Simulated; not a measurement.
# S3GaInCd, PBE: a self-consistent calculation at fixed positions

Program: an electronic-structure code (development build), plane waves with its own PAW datasets. The cell is a crystal's, with a point defect. It was generated, and needn't be a real material.

## Input

Lengths are in Å, energies in eV and positions fractional. Keys for the starting density, mixing and convergence are left out.

```yaml
crystal:
  lattice:
    - [3.751051, -0.038216, -0.012938]
    - [-1.908621, 3.381653, -0.066641]
    - [-0.042052, -0.274391, 12.929123]
  atoms:
    - { symbol: S, position: [0.028478, 0.041376, 0.347418] }
    - { symbol: S, position: [0.273834, 0.653394, 0.110968] }
    - { symbol: Ga, position: [0.244411, 0.54923, 0.255368] }
    - { symbol: In, position: [0.296235, 0.693475, 0.843938] }
    - { symbol: Cd, position: [0.968116, 0.960449, 0.542466] }
    - { symbol: S, position: [0.564461, 0.283794, 0.927841] }
kpoints:
  mp_grid: { grid: [6, 5, 2], shift: [0.5, 0.0, 0.5] }
magnetization:
  spin_polarized: false
scf:
  occupations: { method: fermi_dirac }
  lower_state_search: "off"
hamiltonian:
  pseudopotentials: { kind: paw }
  xc: pbe
basis:
  ecutwfc: 420
```

## Result

- Free energy: -20340.4018 eV per cell, -3390.0670 eV per atom (its zero depends on the PAW datasets)
- Energy extrapolated to zero smearing: -20340.3502 eV per cell
- Valence electrons: 64
- k-points at the start of the run: 30
- Spin: not polarised

Electrons near each atom are the smooth valence density's integral over a sphere (radii in Å: S 1.32, Ga 1.40, In 1.40, Cd 1.40). The spheres may overlap, only waves up to 11 Å⁻¹ are summed, and the values aren't ionic charges.

| Atom | Electrons |
|---|---|
| S 1 | 5.41 |
| S 2 | 5.48 |
| Ga 3 | 12.60 |
| In 4 | 11.56 |
| Cd 5 | 18.56 |
| S 6 | 5.38 |

Long-wave Fourier components of the smooth valence density, as its integral over the cell times exp(-iG·r), in electrons:

| h k l | d, Å | Re | Im |
|---|---|---|---|
| 0 0 1 | 12.920 | -5.94 | -3.04 |
| 0 0 2 | 6.460 | 1.83 | 5.48 |
| 0 0 3 | 4.307 | -16.9 | 23.2 |
| 0 1 0 | 3.360 | 2.67 | 12.8 |
| 1 -1 0 | 3.303 | 4.82 | 12.5 |
| 0 1 -1 | 3.286 | -16.1 | -8.23 |
| 1 0 0 | 3.247 | 11.6 | -16.6 |
| 0 0 4 | 3.230 | 4.26 | -19.2 |
| 0 1 1 | 3.218 | -19.9 | 8.98 |
| 1 -1 1 | 3.212 | -13.0 | 2.10 |
| 1 -1 -1 | 3.189 | -28.4 | 1.53 |
| 1 0 -1 | 3.170 | -12.2 | -5.58 |
| 1 0 1 | 3.129 | -24.9 | -9.08 |
| 0 1 -2 | 3.035 | 19.5 | 2.52 |

This state isn't known to be the ground state.
